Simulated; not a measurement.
# TiO2H, a composed functional: a self-consistent calculation at fixed positions

Program: an electronic-structure code (development build), plane waves with its own PAW datasets. The cell is a known structure type with other elements put in, at an estimated volume. It was generated, and needn't be a real material.

## Input

Lengths are in Å, energies in eV and positions fractional. Keys for the starting density, mixing and convergence are left out.

```yaml
crystal:
  lattice:
    - [2.96254, 0.0, 0.0]
    - [-1.48127, 2.565639, 0.0]
    - [-1.48127, 0.855213, 4.620618]
  atoms:
    - { symbol: Ti, position: [0.0, 0.0, 0.0], spin: 1.0 }
    - { symbol: O, position: [0.4051, 0.5949, 0.2153] }
    - { symbol: O, position: [0.5949, 0.4051, 0.7847] }
    - { symbol: H, position: [0.5, 0.5, 0.5] }
kpoints:
  mp_grid: { grid: [4, 4, 2], shift: [0, 0, 0] }
magnetization:
  spin_polarized: true
scf:
  occupations: { method: fermi_dirac, width: 0.0161 }
hamiltonian:
  pseudopotentials: { kind: paw }
  xc: { preset: r2scan0, exx: 0.094 }
basis:
  ecutwfc: 500
```

## Result

The hybrid ran on the mesh above. Its free energy and density were then corrected to a 7×7×4 mesh, by adding the change that an r2SCAN run showed between the two meshes.

- Free energy: -3660.2641 eV per cell, -915.0660 eV per atom (its zero depends on the PAW datasets)
- Valence electrons: 25
- k-points at the start of the run: 14
- Spin: collinear
- Total spin moment of the cell: about 1.0 μB

Electrons near each atom are the smooth valence density's integral over a sphere (radii in Å: Ti 1.40, O 0.95, H 0.66). The spheres may overlap, only waves up to 11 Å⁻¹ are summed, and the values aren't ionic charges. The spin moments are the program's own, from other spheres that don't overlap.

| Atom | Electrons | Spin moment, μB |
|---|---|---|
| Ti 1 | 12.01 | 0.67 |
| O 2 | 5.88 | 0.00 |
| O 3 | 5.88 | 0.00 |
| H 4 | 0.63 | 0.02 |

Long-wave Fourier components of the smooth valence density, as its integral over the cell times exp(-iG·r), in electrons:

| h k l | d, Å | Re | Im |
|---|---|---|---|
| 0 0 1 | 4.621 | 10.9 | 0.00 |
| 1 0 0 | 2.523 | -0.69 | 0.00 |
| 1 -1 -1 | 2.523 | -0.67 | 0.00 |
| 0 1 0 | 2.523 | -0.69 | 0.00 |
| 0 1 1 | 2.406 | 9.22 | 0.00 |
| 1 0 -1 | 2.406 | 9.22 | 0.00 |
| 1 -1 0 | 2.406 | 9.22 | 0.00 |
| 0 0 2 | 2.310 | -0.62 | 0.00 |
| 0 1 -1 | 2.062 | 0.65 | 0.00 |
| 1 0 1 | 2.062 | 0.65 | 0.00 |
| 1 -1 -2 | 2.062 | 0.67 | 0.00 |
| 0 1 2 | 1.883 | 9.77 | 0.00 |
| 1 0 -2 | 1.883 | 9.77 | 0.00 |
| 1 -1 1 | 1.883 | 9.75 | 0.00 |

This state isn't known to be the ground state. A hybrid can settle in a wrong state on a partly filled d or f shell, so these values are doubtful.
